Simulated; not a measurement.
# P12I2Al2, r2SCAN: a self-consistent calculation at fixed positions

Program: an electronic-structure code (development build), plane waves with its own PAW datasets. The cell is a known structure type with other elements put in, then strained and with its atoms displaced. It was generated, and needn't be a real material.

## Input

Lengths are in Å, energies in eV and positions fractional. Keys for the starting density, mixing and convergence are left out.

```yaml
crystal:
  lattice:
    - [6.3726, -0.013602, 0.006656]
    - [-0.021662, 10.039981, -0.030575]
    - [-0.884105, -0.014839, 5.461507]
  atoms:
    - { symbol: P, position: [0.985732, 0.371656, 0.803852] }
    - { symbol: P, position: [0.01764, 0.872545, 0.212669] }
    - { symbol: P, position: [0.4843, 0.091236, 0.230667] }
    - { symbol: P, position: [0.515649, 0.592664, 0.768604] }
    - { symbol: P, position: [0.672208, 0.463379, 0.305673] }
    - { symbol: P, position: [0.327084, 0.967522, 0.693028] }
    - { symbol: I, position: [0.185541, 0.247466, 0.008915] }
    - { symbol: I, position: [0.810954, 0.751874, 0.994368] }
    - { symbol: P, position: [0.452403, 0.269239, 0.691774] }
    - { symbol: P, position: [0.535557, 0.766801, 0.3133] }
    - { symbol: P, position: [0.808962, 0.04618, 0.692599] }
    - { symbol: P, position: [0.193013, 0.54772, 0.302545] }
    - { symbol: Al, position: [0.518225, 0.091085, 0.599983] }
    - { symbol: Al, position: [0.476619, 0.595129, 0.414798] }
    - { symbol: P, position: [0.992474, 0.209348, 0.267599] }
    - { symbol: P, position: [0.007496, 0.710906, 0.731513] }
kpoints:
  mp_grid: { grid: [3, 2, 4], shift: [0.5, 0.5, 0.5] }
magnetization:
  spin_polarized: false
scf:
  occupations: { method: fermi_dirac, width: 0.0124 }
  lower_state_search: "off"
hamiltonian:
  pseudopotentials: { kind: paw }
  xc: r2scan
basis:
  ecutwfc: 500
```

## Result

- Free energy: -25206.1421 eV per cell, -1575.3839 eV per atom (its zero depends on the PAW datasets)
- Energy extrapolated to zero smearing: -25206.1413 eV per cell
- Valence electrons: 100
- k-points at the start of the run: 12
- Spin: not polarised

Electrons near each atom are the smooth valence density's integral over a sphere (radii in Å: P 1.39, I 1.40, Al 1.40). The spheres may overlap, only waves up to 11 Å⁻¹ are summed, and the values aren't ionic charges.

| Atom | Electrons |
|---|---|
| P 1 | 4.75 |
| P 2 | 4.70 |
| P 3 | 4.35 |
| P 4 | 4.43 |
| P 5 | 4.23 |
| P 6 | 4.35 |
| I 7 | 15.84 |
| I 8 | 15.76 |
| P 9 | 4.45 |
| P 10 | 4.48 |
| P 11 | 4.35 |
| P 12 | 4.36 |
| Al 13 | 4.44 |
| Al 14 | 4.52 |
| P 15 | 4.61 |
| P 16 | 4.52 |

Long-wave Fourier components of the smooth valence density, as its integral over the cell times exp(-iG·r), in electrons:

| h k l | d, Å | Re | Im |
|---|---|---|---|
| 0 1 0 | 10.040 | 0.53 | 0.02 |
| 1 0 0 | 6.292 | 6.32 | -0.35 |
| 0 0 1 | 5.462 | 19.2 | -0.23 |
| 1 -1 0 | 5.344 | 23.7 | 0.21 |
| 1 1 0 | 5.319 | -23.2 | -0.58 |
| 0 2 0 | 5.020 | -24.0 | -5.49 |
| 0 1 -1 | 4.811 | -0.92 | -1.76 |
| 0 1 1 | 4.786 | 1.09 | 0.97 |
| 1 0 -1 | 4.493 | 16.4 | 0.48 |
| 1 1 -1 | 4.103 | -19.5 | 1.02 |
| 1 -1 -1 | 4.099 | 19.3 | 1.38 |
| 1 -2 0 | 3.934 | -12.3 | -6.76 |
| 1 2 0 | 3.914 | -13.6 | 6.74 |
| 1 0 1 | 3.834 | 12.7 | -0.07 |

This state isn't known to be the ground state.
